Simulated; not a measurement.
# Cl6Cs2Ag2, PBE: a self-consistent calculation at fixed positions

Program: an electronic-structure code (development build), plane waves with its own PAW datasets. The cell is strained, with displaced atoms. It was generated, and needn't be a real material.

## Input

Lengths are in Å, energies in eV and positions fractional. Keys for the starting density, mixing and convergence are left out.

```yaml
crystal:
  lattice:
    - [-0.009305, 7.321397, -0.003363]
    - [7.355852, -0.009305, 0.001088]
    - [3.672458, 3.658566, -5.522567]
  atoms:
    - { symbol: Cl, position: [0.216123, 0.211262, 0.002815] }
    - { symbol: Cl, position: [0.207555, 0.782687, 0.009714] }
    - { symbol: Cl, position: [0.783576, 0.786058, 0.003534] }
    - { symbol: Cl, position: [0.777367, 0.22529, 0.99576] }
    - { symbol: Cs, position: [0.754256, 0.243539, 0.504813] }
    - { symbol: Cs, position: [0.243037, 0.748099, 0.501145] }
    - { symbol: Ag, position: [0.496251, 0.502587, 0.998308] }
    - { symbol: Ag, position: [0.003762, 0.00055, 0.988261] }
    - { symbol: Cl, position: [0.288734, 0.294131, 0.416747] }
    - { symbol: Cl, position: [0.706511, 0.709931, 0.584297] }
kpoints:
  mp_grid: { grid: [3, 3, 3], shift: [0.5, 0.0, 0.0] }
magnetization:
  spin_polarized: false
scf:
  occupations: { method: fermi_dirac }
  lower_state_search: "off"
hamiltonian:
  pseudopotentials: { kind: paw }
  xc: pbe
basis:
  ecutwfc: 420
```

## Result

- Free energy: -33010.0585 eV per cell, -3301.0058 eV per atom (its zero depends on the PAW datasets)
- Energy extrapolated to zero smearing: -33010.0527 eV per cell
- Valence electrons: 98
- k-points at the start of the run: 14
- Spin: not polarised

Electrons near each atom are the smooth valence density's integral over a sphere (radii in Å: Cl 1.28, Cs 1.40, Ag 1.40). The spheres may overlap, only waves up to 11 Å⁻¹ are summed, and the values aren't ionic charges.

| Atom | Electrons |
|---|---|
| Cl 1 | 6.25 |
| Cl 2 | 6.29 |
| Cl 3 | 6.31 |
| Cl 4 | 6.21 |
| Cs 5 | 6.68 |
| Cs 6 | 6.68 |
| Ag 7 | 18.08 |
| Ag 8 | 18.48 |
| Cl 9 | 6.25 |
| Cl 10 | 6.26 |

Long-wave Fourier components of the smooth valence density, as its integral over the cell times exp(-iG·r), in electrons:

| h k l | d, Å | Re | Im |
|---|---|---|---|
| 0 1 0 | 6.123 | 1.89 | 0.21 |
| 0 1 1 | 6.121 | 2.20 | 1.15 |
| 1 0 1 | 6.105 | 0.73 | 0.25 |
| 1 0 0 | 6.099 | 2.43 | -0.69 |
| 0 0 1 | 5.521 | 33.5 | 1.23 |
| 1 -1 0 | 5.196 | 32.7 | 0.02 |
| 1 1 1 | 5.183 | 32.9 | 1.01 |
| 1 -1 1 | 3.785 | 30.0 | 0.26 |
| 1 -1 -1 | 3.782 | 30.3 | -1.79 |
| 1 1 2 | 3.780 | 30.2 | 2.29 |
| 1 1 0 | 3.778 | 30.3 | 0.13 |
| 0 2 1 | 3.678 | 29.5 | 1.23 |
| 2 0 1 | 3.661 | 29.2 | 0.93 |
| 0 1 -1 | 3.292 | 8.31 | -0.67 |

This state isn't known to be the ground state.
